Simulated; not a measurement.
# Os2LuSi2, r2SCAN: a self-consistent calculation at fixed positions

Program: an electronic-structure code (development build), plane waves with its own PAW datasets. The cell matches entry 1538244 of the Crystallography Open Database, at 1.020 times its volume per atom.

## Input

Lengths are in Å, energies in eV and positions fractional. Keys for the starting density, mixing and convergence are left out.

```yaml
crystal:
  lattice:
    - [0.0, 4.146245, 0.0]
    - [4.146245, 0.0, 0.0]
    - [2.073123, 2.073123, -4.817543]
  atoms:
    - { symbol: Os, position: [0.75, 0.25, 0.5] }
    - { symbol: Os, position: [0.25, 0.75, 0.5] }
    - { symbol: Lu, position: [0.0, 0.0, 0.0] }
    - { symbol: Si, position: [0.375, 0.375, 0.25] }
    - { symbol: Si, position: [0.625, 0.625, 0.75] }
kpoints:
  mp_grid: { grid: [5, 5, 4], shift: [0.5, 0.5, 0.5] }
magnetization:
  spin_polarized: false
scf:
  occupations: { method: fermi_dirac }
  lower_state_search: "off"
hamiltonian:
  pseudopotentials: { kind: paw }
  xc: r2scan
basis:
  ecutwfc: 500
```

## Result

- Free energy: -38820.8213 eV per cell, -7764.1643 eV per atom (its zero depends on the PAW datasets)
- Energy extrapolated to zero smearing: -38820.7741 eV per cell
- Valence electrons: 65
- k-points at the start of the run: 30
- Spin: not polarised

Electrons near each atom are the smooth valence density's integral over a sphere (radii in Å: Os 1.40, Lu 1.40, Si 1.40). The spheres may overlap, only waves up to 11 Å⁻¹ are summed, and the values aren't ionic charges.

| Atom | Electrons |
|---|---|
| Os 1 | 15.18 |
| Os 2 | 15.18 |
| Lu 3 | 22.79 |
| Si 4 | 4.14 |
| Si 5 | 4.14 |

Long-wave Fourier components of the smooth valence density, as its integral over the cell times exp(-iG·r), in electrons:

| h k l | d, Å | Re | Im |
|---|---|---|---|
| 0 0 1 | 4.817 | -4.49 | 0.00 |
| 0 1 0 | 3.809 | 16.7 | 0.00 |
| 0 1 1 | 3.809 | 16.7 | 0.00 |
| 1 0 0 | 3.809 | 16.7 | 0.00 |
| 1 0 1 | 3.809 | 16.7 | 0.00 |
| 1 1 1 | 2.932 | 1.11 | 0.00 |
| 1 -1 0 | 2.932 | 1.11 | 0.00 |
| 0 1 2 | 2.539 | 16.2 | 0.00 |
| 0 1 -1 | 2.539 | 16.2 | 0.00 |
| 1 0 2 | 2.539 | 16.2 | 0.00 |
| 1 0 -1 | 2.539 | 16.2 | 0.00 |
| 1 1 0 | 2.505 | 29.9 | 0.00 |
| 1 1 2 | 2.505 | 29.9 | 0.00 |
| 1 -1 1 | 2.505 | 29.9 | 0.00 |

This state isn't known to be the ground state.
